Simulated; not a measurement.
# Fe2Si2Ce, a composed functional: a self-consistent calculation at fixed positions

Program: an electronic-structure code (development build), plane waves with its own PAW datasets. The cell is a known structure type with other elements put in, at an estimated volume. It was generated, and needn't be a real material.

## Input

Lengths are in Å, energies in eV and positions fractional. Keys for the starting density, mixing and convergence are left out.

```yaml
crystal:
  lattice:
    - [4.15607, 0.0, 0.0]
    - [0.0, 4.15607, 0.0]
    - [0.0, 0.0, 5.637587]
  atoms:
    - { symbol: Fe, position: [0.0, 0.5, 0.5] }
    - { symbol: Fe, position: [0.5, 0.0, 0.5] }
    - { symbol: Si, position: [0.5, 0.5, 0.24] }
    - { symbol: Si, position: [0.5, 0.5, 0.76] }
    - { symbol: Ce, position: [0.0, 0.0, 0.0] }
kpoints:
  mp_grid: { grid: [4, 4, 3], shift: [0.0, 0.0, 0.5] }
magnetization:
  spin_polarized: false
scf:
  occupations: { method: fermi_dirac }
  lower_state_search: standard
hamiltonian:
  pseudopotentials: { kind: paw }
  xc: { exchange: r2scan, correlation: pbe }
basis:
  ecutwfc: 500
```

## Result

- Free energy: -16836.8311 eV per cell, -3367.3662 eV per atom (its zero depends on the PAW datasets)
- Energy extrapolated to zero smearing: -16836.6502 eV per cell
- Valence electrons: 52
- k-points at the start of the run: 12
- Spin: not polarised

Electrons near each atom are the smooth valence density's integral over a sphere (radii in Å: Fe 1.40, Si 1.40, Ce 1.40). The spheres may overlap, only waves up to 11 Å⁻¹ are summed, and the values aren't ionic charges.

| Atom | Electrons |
|---|---|
| Fe 1 | 15.45 |
| Fe 2 | 15.45 |
| Si 3 | 3.36 |
| Si 4 | 3.36 |
| Ce 5 | 9.16 |

Long-wave Fourier components of the smooth valence density, as its integral over the cell times exp(-iG·r), in electrons:

| h k l | d, Å | Re | Im |
|---|---|---|---|
| 0 0 1 | 5.638 | -19.8 | 0.00 |
| 0 1 0 | 4.156 | 2.83 | 0.00 |
| 1 0 0 | 4.156 | 2.83 | 0.00 |
| 0 1 1 | 3.345 | 5.10 | 0.00 |
| 0 1 -1 | 3.345 | 5.10 | 0.00 |
| 1 0 1 | 3.345 | 5.10 | 0.00 |
| 1 0 -1 | 3.345 | 5.10 | 0.00 |
| 1 1 0 | 2.939 | -16.3 | 0.00 |
| 1 -1 0 | 2.939 | -16.3 | 0.00 |
| 0 0 2 | 2.819 | 24.1 | 0.00 |
| 1 1 1 | 2.606 | 24.3 | 0.00 |
| 1 1 -1 | 2.606 | 24.3 | 0.00 |
| 1 -1 1 | 2.606 | 24.3 | 0.00 |
| 1 -1 -1 | 2.606 | 24.3 | 0.00 |

This state isn't known to be the ground state.
